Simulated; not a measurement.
# In2O6B2, PBE: a self-consistent calculation at fixed positions

Program: an electronic-structure code (development build), plane waves with its own PAW datasets. The cell is strained, with displaced atoms. It was generated, and needn't be a real material.

## Input

Lengths are in Å, energies in eV and positions fractional. Keys for the starting density, mixing and convergence are left out.

```yaml
crystal:
  lattice:
    - [2.401362, 4.003978, 0.057894]
    - [-2.418717, 4.013998, -0.001182]
    - [-2.349883, 1.376281, 5.434072]
  atoms:
    - { symbol: In, position: [0.01154, 0.996635, 0.003298] }
    - { symbol: In, position: [0.534613, 0.998548, 0.4726] }
    - { symbol: O, position: [0.958463, 0.78304, 0.764879] }
    - { symbol: O, position: [0.20338, 0.235416, 0.745297] }
    - { symbol: O, position: [0.517962, 0.512084, 0.759579] }
    - { symbol: O, position: [0.059904, 0.194487, 0.228454] }
    - { symbol: O, position: [0.740577, 0.761309, 0.254495] }
    - { symbol: O, position: [0.477183, 0.467058, 0.280206] }
    - { symbol: B, position: [0.272363, 0.471845, 0.757459] }
    - { symbol: B, position: [0.725125, 0.481683, 0.251433] }
kpoints:
  mp_grid: { grid: [5, 5, 4], shift: [0.5, 0.5, 0.0] }
magnetization:
  spin_polarized: false
scf:
  occupations: { method: fermi_dirac }
  lower_state_search: "off"
hamiltonian:
  pseudopotentials: { kind: paw }
  xc: pbe
basis:
  ecutwfc: 420
```

## Result

- Free energy: -14914.4129 eV per cell, -1491.4413 eV per atom (its zero depends on the PAW datasets)
- Energy extrapolated to zero smearing: -14914.4129 eV per cell
- Valence electrons: 68
- k-points at the start of the run: 51
- Spin: not polarised

Electrons near each atom are the smooth valence density's integral over a sphere (radii in Å: In 1.40, O 0.95, B 1.15). The spheres may overlap, only waves up to 11 Å⁻¹ are summed, and the values aren't ionic charges.

| Atom | Electrons |
|---|---|
| In 1 | 11.72 |
| In 2 | 11.75 |
| O 3 | 5.78 |
| O 4 | 5.95 |
| O 5 | 5.98 |
| O 6 | 5.79 |
| O 7 | 5.95 |
| O 8 | 6.13 |
| B 9 | 5.75 |
| B 10 | 5.76 |

Long-wave Fourier components of the smooth valence density, as the integral over the cell of the density times exp(-iG·r), in electrons:

| h k l | d, Å | Re | Im |
|---|---|---|---|
| 0 0 1 | 5.453 | 0.48 | -1.78 |
| 1 0 0 | 4.023 | 0.51 | 0.80 |
| 0 1 1 | 3.999 | 0.16 | -2.37 |
| 1 1 0 | 3.881 | 0.09 | 0.38 |
| 0 1 0 | 3.713 | 8.04 | -0.62 |
| 1 0 -1 | 3.641 | 9.89 | -5.61 |
| 1 1 1 | 3.619 | 8.44 | -1.29 |
| 1 0 1 | 2.944 | 23.3 | 0.61 |
| 0 1 2 | 2.889 | 19.4 | 0.41 |
| 1 1 -1 | 2.844 | 20.2 | -3.39 |
| 0 0 2 | 2.726 | -13.7 | 3.92 |
| 0 1 -1 | 2.583 | 1.46 | 1.94 |
| 1 1 2 | 2.552 | -1.99 | 1.18 |
| 1 0 -2 | 2.529 | 1.53 | 5.92 |

This state isn't known to be the ground state.
